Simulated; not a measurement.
# K2Au2ZnS, a composed functional: a self-consistent calculation at fixed positions

Program: an electronic-structure code (development build), plane waves with its own PAW datasets. The cell is a crystal's, with a point defect. It was generated, and needn't be a real material.

## Input

Lengths are in Å, energies in eV and positions fractional. Keys for the starting density, mixing and convergence are left out.

```yaml
crystal:
  lattice:
    - [3.184697, 3.871492, -0.033937]
    - [3.208228, -3.890389, 0.051171]
    - [-0.017825, 0.070688, -6.294098]
  atoms:
    - { symbol: K, position: [0.424353, 0.615911, 0.74929] }
    - { symbol: K, position: [0.669701, 0.401159, 0.225661] }
    - { symbol: Au, position: [0.959307, 0.976973, 0.969357] }
    - { symbol: Au, position: [0.991653, 0.005094, 0.505828] }
    - { symbol: Zn, position: [0.843965, 0.239182, 0.770583] }
    - { symbol: S, position: [0.171452, 0.766341, 0.224871] }
kpoints:
  mp_grid: { grid: [4, 4, 3], shift: [0.0, 0.0, 0.5] }
magnetization:
  spin_polarized: false
scf:
  occupations: { method: fermi_dirac, width: 0.0112 }
  lower_state_search: "off"
hamiltonian:
  pseudopotentials: { kind: paw }
  xc:
    exchange: { pbe: { weight: 1.0, kappa: 0.982, mu: 0.2401 } }
    correlation: pbe
basis:
  ecutwfc: 420
```

## Result

- Free energy: -33701.1652 eV per cell, -5616.8609 eV per atom (its zero depends on the PAW datasets)
- Energy extrapolated to zero smearing: -33701.1642 eV per cell
- Valence electrons: 74
- k-points at the start of the run: 26
- Spin: not polarised

Electrons near each atom are the smooth valence density's integral over a sphere (radii in Å: K 1.40, Au 1.40, Zn 1.40, S 1.32). The spheres may overlap, only waves up to 11 Å⁻¹ are summed, and the values aren't ionic charges.

| Atom | Electrons |
|---|---|
| K 1 | 7.87 |
| K 2 | 7.91 |
| Au 3 | 18.25 |
| Au 4 | 17.99 |
| Zn 5 | 12.35 |
| S 6 | 5.44 |

Long-wave Fourier components of the smooth valence density, as its integral over the cell times exp(-iG·r), in electrons:

| h k l | d, Å | Re | Im |
|---|---|---|---|
| 0 0 1 | 6.293 | 3.03 | 9.71 |
| 0 1 0 | 4.949 | 21.7 | -3.51 |
| 1 0 0 | 4.920 | 29.4 | 12.4 |
| 0 1 -1 | 3.925 | -6.09 | -2.67 |
| 1 0 1 | 3.895 | -3.95 | 8.36 |
| 1 -1 0 | 3.880 | 18.7 | 6.22 |
| 1 0 -1 | 3.857 | 3.50 | -0.09 |
| 0 1 1 | 3.856 | 4.09 | 5.15 |
| 1 -1 1 | 3.336 | -19.7 | 1.11 |
| 1 -1 -1 | 3.271 | 16.0 | -1.23 |
| 1 1 0 | 3.196 | 43.8 | -1.83 |
| 0 0 2 | 3.146 | 2.14 | 3.35 |
| 1 1 -1 | 2.856 | -2.39 | -4.39 |
| 1 1 1 | 2.844 | 4.09 | 11.1 |

This state isn't known to be the ground state.
